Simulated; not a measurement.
# N2Ti2I2, a composed functional: a self-consistent calculation at fixed positions

Program: an electronic-structure code (development build), plane waves with its own PAW datasets. The cell matches entry 1537488 of the Crystallography Open Database, at 1.001 times its volume per atom.

## Input

Lengths are in Å, energies in eV and positions fractional. Keys for the starting density, mixing and convergence are left out.

```yaml
crystal:
  lattice:
    - [3.941728, 0.0, 0.0]
    - [0.0, 3.515649, 0.0]
    - [0.0, 0.0, 8.956654]
  atoms:
    - { symbol: "N", position: [0.0, 0.0, 0.97], spin: 0.0 }
    - { symbol: "N", position: [0.5, 0.5, 0.03], spin: 0.0 }
    - { symbol: Ti, position: [0.0, 0.5, 0.08], spin: 1.0 }
    - { symbol: Ti, position: [0.5, 0.0, 0.92], spin: 1.0 }
    - { symbol: I, position: [0.0, 0.0, 0.315], spin: 0.0 }
    - { symbol: I, position: [0.5, 0.5, 0.685], spin: 0.0 }
kpoints:
  mp_grid: { grid: [3, 3, 1], shift: [0, 0, 0] }
magnetization:
  spin_polarized: true
scf:
  occupations: { method: cold, width: 0.1795 }
hamiltonian:
  pseudopotentials: { kind: paw }
  xc:
    exchange: hjs_pbesol
    correlation: pbesol
    exx: { coeff: 0.279, omega: 0.204 }
basis:
  ecutwfc: 420
```

## Result

The hybrid ran on the mesh above. Its free energy and density were then corrected to a 5×5×2 mesh, by adding the change that a PBEsol run showed between the two meshes.

- Free energy: -20655.0598 eV per cell, -3442.5100 eV per atom (its zero depends on the PAW datasets)
- Valence electrons: 68
- k-points at the start of the run: 4
- Spin: collinear, with every site's spin moment under 0.01 μB

Electrons near each atom are the smooth valence density's integral over a sphere (radii in Å: N 1.02, Ti 1.40, I 1.40). The spheres may overlap, only waves up to 11 Å⁻¹ are summed, and the values aren't ionic charges.

| Atom | Electrons |
|---|---|
| N 1 | 5.03 |
| N 2 | 5.03 |
| Ti 3 | 11.46 |
| Ti 4 | 11.46 |
| I 5 | 15.18 |
| I 6 | 15.18 |

Long-wave Fourier components of the smooth valence density, as its integral over the cell times exp(-iG·r), in electrons:

| h k l | d, Å | Re | Im |
|---|---|---|---|
| 0 0 1 | 8.957 | 16.3 | 0.00 |
| 0 0 2 | 4.478 | -0.34 | 0.00 |
| 1 0 1 | 3.608 | 0.00 | -27.7 |
| 1 0 -1 | 3.608 | 0.00 | 27.7 |
| 0 1 1 | 3.273 | 0.00 | -11.3 |
| 0 1 -1 | 3.273 | 0.00 | 11.3 |
| 0 0 3 | 2.986 | 25.7 | 0.00 |
| 1 0 2 | 2.959 | 0.00 | 5.06 |
| 1 0 -2 | 2.959 | 0.00 | -5.06 |
| 0 1 2 | 2.765 | 0.00 | 27.3 |
| 0 1 -2 | 2.765 | 0.00 | -27.3 |
| 1 1 0 | 2.624 | 11.3 | 0.00 |
| 1 -1 0 | 2.624 | 11.3 | 0.00 |
| 1 1 1 | 2.518 | -11.7 | 0.00 |

This state isn't known to be the ground state.
